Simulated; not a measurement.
# Ta2O6Cd2, a composed functional: a self-consistent calculation at fixed positions

Program: an electronic-structure code (development build), plane waves with its own PAW datasets. The cell is a known structure type with other elements put in, at an estimated volume, with no exact symmetry. It was generated, and needn't be a real material.

## Input

Lengths are in Å, energies in eV and positions fractional. Keys for the starting density, mixing and convergence are left out.

```yaml
crystal:
  lattice:
    - [5.3816084, -0.11383786, 0.09986141]
    - [-2.78939115, 4.85686959, -0.02239585]
    - [0.14831384, -3.17366819, 4.59193688]
  atoms:
    - { symbol: Ta, position: [0.004522, 0.998475, 0.989758] }
    - { symbol: Ta, position: [0.499189, 0.997545, 0.496435] }
    - { symbol: O, position: [0.812641, 0.512291, 0.758227] }
    - { symbol: O, position: [0.240061, 0.052209, 0.744905] }
    - { symbol: O, position: [0.702399, 0.944633, 0.754872] }
    - { symbol: O, position: [0.744004, 0.943035, 0.249775] }
    - { symbol: O, position: [0.206108, 0.512471, 0.251195] }
    - { symbol: O, position: [0.308454, 0.058321, 0.2596] }
    - { symbol: Cd, position: [0.253757, 0.500631, 0.745163] }
    - { symbol: Cd, position: [0.743732, 0.493422, 0.241485] }
kpoints:
  mp_grid: { grid: [4, 5, 4], shift: [0.0, 0.5, 0.0] }
magnetization:
  spin_polarized: false
scf:
  occupations: { method: fermi_dirac }
  lower_state_search: "off"
hamiltonian:
  pseudopotentials: { kind: paw }
  xc: { exchange: { slater: 0.27, rpw86: 0.73 }, correlation: pbe }
basis:
  ecutwfc: 420
```

## Result

- Free energy: -39665.7307 eV per cell, -3966.5731 eV per atom (its zero depends on the PAW datasets)
- Energy extrapolated to zero smearing: -39665.6702 eV per cell
- Valence electrons: 102
- k-points at the start of the run: 42
- Spin: not polarised

Electrons near each atom are the smooth valence density's integral over a sphere (radii in Å: Ta 1.40, O 0.95, Cd 1.40). The spheres may overlap, only waves up to 11 Å⁻¹ are summed, and the values aren't ionic charges.

| Atom | Electrons |
|---|---|
| Ta 1 | 12.15 |
| Ta 2 | 12.12 |
| O 3 | 5.76 |
| O 4 | 5.88 |
| O 5 | 5.76 |
| O 6 | 5.83 |
| O 7 | 5.76 |
| O 8 | 5.75 |
| Cd 9 | 18.60 |
| Cd 10 | 18.60 |

Long-wave Fourier components of the smooth valence density, as its integral over the cell times exp(-iG·r), in electrons:

| h k l | d, Å | Re | Im |
|---|---|---|---|
| 0 0 1 | 4.608 | 0.28 | 0.37 |
| 0 1 -1 | 4.514 | -0.05 | -0.28 |
| 1 -1 0 | 4.478 | 0.74 | -0.19 |
| 1 0 0 | 4.421 | -0.88 | -0.37 |
| 1 -1 1 | 3.978 | -5.62 | 0.47 |
| 0 1 0 | 3.964 | -5.53 | 0.50 |
| 1 0 -1 | 3.769 | -5.46 | -0.37 |
| 1 0 1 | 2.816 | 30.1 | 3.63 |
| 1 -2 1 | 2.800 | 28.0 | 0.59 |
| 0 1 -2 | 2.787 | 29.7 | -3.25 |
| 1 -1 -1 | 2.765 | 29.4 | -2.53 |
| 1 1 -1 | 2.699 | 27.0 | -0.38 |
| 2 -1 0 | 2.688 | 27.0 | -0.93 |
| 1 -1 2 | 2.421 | -0.78 | -0.09 |

This state isn't known to be the ground state.
